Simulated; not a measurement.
# Ca2Mg4Sb4, a composed functional: a self-consistent calculation at fixed positions

Program: an electronic-structure code (development build), plane waves with its own PAW datasets. The cell is a known structure type with other elements put in, at an estimated volume, with no exact symmetry. It was generated, and needn't be a real material.

## Input

Lengths are in Å, energies in eV and positions fractional. Keys for the starting density, mixing and convergence are left out.

```yaml
crystal:
  lattice:
    - [7.18176092, 4.09342686, -0.00598696]
    - [-2.41805941, 4.13523633, 0.00628676]
    - [4.78992859, -0.0148597, 7.78012452]
  atoms:
    - { symbol: Ca, position: [0.000161, 0.974117, 0.999992] }
    - { symbol: Ca, position: [0.497466, 0.513994, 0.016584] }
    - { symbol: Mg, position: [0.323563, 0.332403, 0.651721] }
    - { symbol: Mg, position: [0.870488, 0.808713, 0.632658] }
    - { symbol: Mg, position: [0.135914, 0.227055, 0.38143] }
    - { symbol: Mg, position: [0.669741, 0.690337, 0.334012] }
    - { symbol: Sb, position: [0.020037, 0.568951, 0.233735] }
    - { symbol: Sb, position: [0.550656, 0.139613, 0.237973] }
    - { symbol: Sb, position: [0.448463, 0.87117, 0.75406] }
    - { symbol: Sb, position: [0.971401, 0.360341, 0.76408] }
kpoints:
  mp_grid: { grid: [3, 4, 3], shift: [0.5, 0.5, 0.0] }
magnetization:
  spin_polarized: false
scf:
  occupations: { method: fermi_dirac }
  lower_state_search: "off"
hamiltonian:
  pseudopotentials: { kind: paw }
  xc: { exchange: { slater: 0.87, pbe: 0.13 }, correlation: vwn5 }
basis:
  ecutwfc: 420
```

## Result

- Free energy: -36646.7757 eV per cell, -3664.6776 eV per atom (its zero depends on the PAW datasets)
- Energy extrapolated to zero smearing: -36646.7748 eV per cell
- Valence electrons: 120
- k-points at the start of the run: 18
- Spin: not polarised

Electrons near each atom are the smooth valence density's integral over a sphere (radii in Å: Ca 1.40, Mg 1.40, Sb 1.40). The spheres may overlap, only waves up to 11 Å⁻¹ are summed, and the values aren't ionic charges.

| Atom | Electrons |
|---|---|
| Ca 1 | 8.40 |
| Ca 2 | 8.32 |
| Mg 3 | 8.91 |
| Mg 4 | 8.77 |
| Mg 5 | 8.79 |
| Mg 6 | 8.91 |
| Sb 7 | 13.27 |
| Sb 8 | 13.24 |
| Sb 9 | 13.19 |
| Sb 10 | 13.29 |

Long-wave Fourier components of the smooth valence density, as the integral over the cell of the density times exp(-iG·r), in electrons:

| h k l | d, Å | Re | Im |
|---|---|---|---|
| 0 0 1 | 7.786 | -1.39 | -0.71 |
| 1 0 0 | 7.305 | 4.78 | 0.06 |
| 1 0 1 | 7.297 | 5.75 | 3.20 |
| 0 1 0 | 4.582 | -5.54 | -2.79 |
| 0 1 -1 | 4.575 | 2.39 | -3.00 |
| 1 0 -1 | 4.399 | -9.89 | -0.37 |
| 1 0 2 | 4.393 | 1.51 | -0.76 |
| 1 -1 1 | 4.165 | -23.6 | -0.84 |
| 2 0 1 | 4.133 | -19.5 | -0.89 |
| 1 1 0 | 4.125 | -28.2 | -1.31 |
| 0 0 2 | 3.893 | -36.0 | -3.36 |
| 1 -1 0 | 3.677 | 5.57 | 5.15 |
| 1 -1 2 | 3.668 | 31.4 | -4.43 |
| 2 0 0 | 3.653 | 39.0 | 1.02 |

This state isn't known to be the ground state.
